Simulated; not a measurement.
# Bi2O2Br2, PBE: a self-consistent calculation at fixed positions

Program: an electronic-structure code (development build), plane waves with its own PAW datasets. The cell matches entry 1010421 of the Crystallography Open Database, at 1.021 times its volume per atom.

## Input

Lengths are in Å, energies in eV and positions fractional. Keys for the starting density, mixing and convergence are left out.

```yaml
crystal:
  lattice:
    - [3.947156, 0.0, 0.0]
    - [0.0, 3.947156, 0.0]
    - [0.0, 0.0, 8.166183]
  atoms:
    - { symbol: Bi, position: [0.0, 0.5, 0.153] }
    - { symbol: Bi, position: [0.5, 0.0, 0.847] }
    - { symbol: O, position: [0.0, 0.0, 0.0] }
    - { symbol: O, position: [0.5, 0.5, 0.0] }
    - { symbol: Br, position: [0.0, 0.5, 0.65] }
    - { symbol: Br, position: [0.5, 0.0, 0.35] }
kpoints:
  mp_grid: { grid: [5, 5, 3], shift: [0.0, 0.0, 0.5] }
magnetization:
  spin_polarized: false
scf:
  occupations: { method: fermi_dirac }
  lower_state_search: "off"
hamiltonian:
  pseudopotentials: { kind: paw }
  xc: pbe
basis:
  ecutwfc: 420
```

## Result

- Free energy: -31496.0486 eV per cell, -5249.3414 eV per atom (its zero depends on the PAW datasets)
- Energy extrapolated to zero smearing: -31496.0486 eV per cell
- Valence electrons: 56
- k-points at the start of the run: 12
- Spin: not polarised

Electrons near each atom are the smooth valence density's integral over a sphere (radii in Å: Bi 1.40, O 0.95, Br 1.40). The spheres may overlap, only waves up to 11 Å⁻¹ are summed, and the values aren't ionic charges.

| Atom | Electrons |
|---|---|
| Bi 1 | 12.59 |
| Bi 2 | 12.59 |
| O 3 | 5.65 |
| O 4 | 5.65 |
| Br 5 | 6.06 |
| Br 6 | 6.06 |

Long-wave Fourier components of the smooth valence density, as its integral over the cell times exp(-iG·r), in electrons:

| h k l | d, Å | Re | Im |
|---|---|---|---|
| 0 0 1 | 8.166 | 19.5 | 0.00 |
| 0 0 2 | 4.083 | 0.61 | 0.00 |
| 0 1 1 | 3.554 | 0.00 | 8.87 |
| 0 1 -1 | 3.554 | 0.00 | -8.87 |
| 1 0 1 | 3.554 | 0.00 | -8.87 |
| 1 0 -1 | 3.554 | 0.00 | 8.87 |
| 0 1 2 | 2.838 | 0.00 | 18.7 |
| 0 1 -2 | 2.838 | 0.00 | -18.7 |
| 1 0 2 | 2.838 | 0.00 | -18.7 |
| 1 0 -2 | 2.838 | 0.00 | 18.7 |
| 1 1 0 | 2.791 | -10.8 | 0.00 |
| 1 -1 0 | 2.791 | -10.8 | 0.00 |
| 0 0 3 | 2.722 | -0.85 | 0.00 |
| 1 1 1 | 2.641 | 2.98 | 0.00 |

This state isn't known to be the ground state.
